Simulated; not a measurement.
# Hf3O8, PBE: a self-consistent calculation at fixed positions

Program: an electronic-structure code (development build), plane waves with its own PAW datasets. The cell is a crystal's, with a point defect. It was generated, and needn't be a real material.

## Input

Lengths are in Å, energies in eV and positions fractional. Keys for the starting density, mixing and convergence are left out.

```yaml
crystal:
  lattice:
    - [5.092628, -0.014002, -0.003085]
    - [-0.014097, 5.118777, -0.045158]
    - [-0.824739, -0.043697, 5.18482]
  atoms:
    - { symbol: Hf, position: [0.724884, 0.577706, 0.303835] }
    - { symbol: Hf, position: [0.715056, 0.98306, 0.813] }
    - { symbol: Hf, position: [0.275469, 0.485343, 0.711138] }
    - { symbol: O, position: [0.120838, 0.314219, 0.350772] }
    - { symbol: O, position: [0.926464, 0.841647, 0.153028] }
    - { symbol: O, position: [0.910422, 0.677516, 0.631535] }
    - { symbol: O, position: [0.059149, 0.190824, 0.830352] }
    - { symbol: O, position: [0.444853, 0.740202, 0.474656] }
    - { symbol: O, position: [0.505063, 0.278351, 0.000737] }
    - { symbol: O, position: [0.493731, 0.262613, 0.502638] }
    - { symbol: O, position: [0.414309, 0.729725, 0.962325] }
kpoints:
  mp_grid: { grid: [4, 4, 4], shift: [0.5, 0.0, 0.5] }
magnetization:
  spin_polarized: false
scf:
  occupations: { method: fermi_dirac }
  lower_state_search: "off"
hamiltonian:
  pseudopotentials: { kind: paw }
  xc: pbe
basis:
  ecutwfc: 420
```

## Result

- Free energy: -51706.2517 eV per cell, -4700.5683 eV per atom (its zero depends on the PAW datasets)
- Energy extrapolated to zero smearing: -51706.0759 eV per cell
- Valence electrons: 126
- k-points at the start of the run: 32
- Spin: not polarised

Electrons near each atom are the smooth valence density's integral over a sphere (radii in Å: Hf 1.40, O 0.95). The spheres may overlap, only waves up to 11 Å⁻¹ are summed, and the values aren't ionic charges.

| Atom | Electrons |
|---|---|
| Hf 1 | 24.63 |
| Hf 2 | 24.15 |
| Hf 3 | 25.05 |
| O 4 | 5.40 |
| O 5 | 5.67 |
| O 6 | 5.86 |
| O 7 | 5.62 |
| O 8 | 5.71 |
| O 9 | 5.63 |
| O 10 | 5.56 |
| O 11 | 5.75 |

Long-wave Fourier components of the smooth valence density, as its integral over the cell times exp(-iG·r), in electrons:

| h k l | d, Å | Re | Im |
|---|---|---|---|
| 0 0 1 | 5.184 | -5.31 | 21.3 |
| 0 1 0 | 5.118 | -21.4 | 10.3 |
| 1 0 0 | 5.029 | -13.8 | 16.1 |
| 1 0 -1 | 3.933 | -18.5 | 9.69 |
| 0 1 -1 | 3.675 | 13.4 | -16.4 |
| 0 1 1 | 3.610 | 30.6 | 11.9 |
| 1 -1 0 | 3.602 | 22.0 | 22.6 |
| 1 1 0 | 3.572 | -12.9 | 21.0 |
| 1 0 1 | 3.355 | 17.8 | 1.93 |
| 1 1 -1 | 3.129 | 50.6 | 6.51 |
| 1 -1 -1 | 3.108 | 41.4 | 17.2 |
| 1 -1 1 | 2.828 | -45.1 | -1.18 |
| 1 1 1 | 2.784 | -34.7 | 9.28 |
| 0 0 2 | 2.592 | -26.7 | 15.7 |

This state isn't known to be the ground state.
